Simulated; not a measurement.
# CdFe, HSE06: a self-consistent calculation at fixed positions

Program: an electronic-structure code (development build), plane waves with its own PAW datasets. The cell is a known structure type with other elements put in, then strained and with its atoms displaced. It was generated, and needn't be a real material.

## Input

Lengths are in Å, energies in eV and positions fractional. Keys for the starting density, mixing and convergence are left out.

```yaml
crystal:
  lattice:
    - [3.291117, 0.064107, -0.013996]
    - [0.064107, 3.203419, -0.026654]
    - [-0.013996, -0.026654, 3.207271]
  atoms:
    - { symbol: Cd, position: [0.55675, 0.521502, 0.49676] }
    - { symbol: Fe, position: [0.080418, 0.975963, 0.114122], spin: 4.0 }
kpoints:
  mp_grid: { grid: [3, 3, 3], shift: [0, 0, 0] }
magnetization:
  spin_polarized: true
scf:
  occupations: { method: fermi_dirac }
hamiltonian:
  pseudopotentials: { kind: paw }
  xc: hse06
basis:
  ecutwfc: 420
```

## Result

The hybrid ran on the mesh above. Its free energy and density were then corrected to a 6×6×6 mesh, by adding the change that a PBE run showed between the two meshes.

- Free energy: -12736.0597 eV per cell, -6368.0299 eV per atom (its zero depends on the PAW datasets)
- Valence electrons: 36
- k-points at the start of the run: 14
- Spin: collinear
- Total spin moment of the cell: about 3.2 μB

Electrons near each atom are the smooth valence density's integral over a sphere (radii in Å: Cd 1.40, Fe 1.40). The spheres may overlap, only waves up to 11 Å⁻¹ are summed, and the values aren't ionic charges. The spin moments are the program's own, from other spheres that don't overlap.

| Atom | Electrons | Spin moment, μB |
|---|---|---|
| Cd 1 | 19.02 | -0.06 |
| Fe 2 | 15.30 | 3.06 |

Long-wave Fourier components of the smooth valence density, as its integral over the cell times exp(-iG·r), in electrons:

| h k l | d, Å | Re | Im |
|---|---|---|---|
| 1 0 0 | 3.289 | -2.94 | -0.80 |
| 0 0 1 | 3.207 | -5.21 | -8.08 |
| 0 1 0 | 3.201 | -2.29 | 3.68 |
| 1 1 0 | 2.341 | 18.6 | -8.49 |
| 1 0 -1 | 2.305 | 19.3 | -1.97 |
| 1 0 1 | 2.287 | 13.3 | -12.4 |
| 0 1 -1 | 2.284 | 16.6 | 5.54 |
| 1 -1 0 | 2.250 | 17.6 | -7.99 |
| 0 1 1 | 2.247 | 18.3 | -6.21 |
| 1 1 -1 | 1.907 | -0.01 | 7.11 |
| 1 1 1 | 1.875 | -3.75 | -3.12 |
| 1 -1 1 | 1.847 | -6.59 | -6.00 |
| 1 -1 -1 | 1.837 | -0.26 | 2.43 |
| 2 0 0 | 1.645 | 8.84 | -10.3 |

This state isn't known to be the ground state.
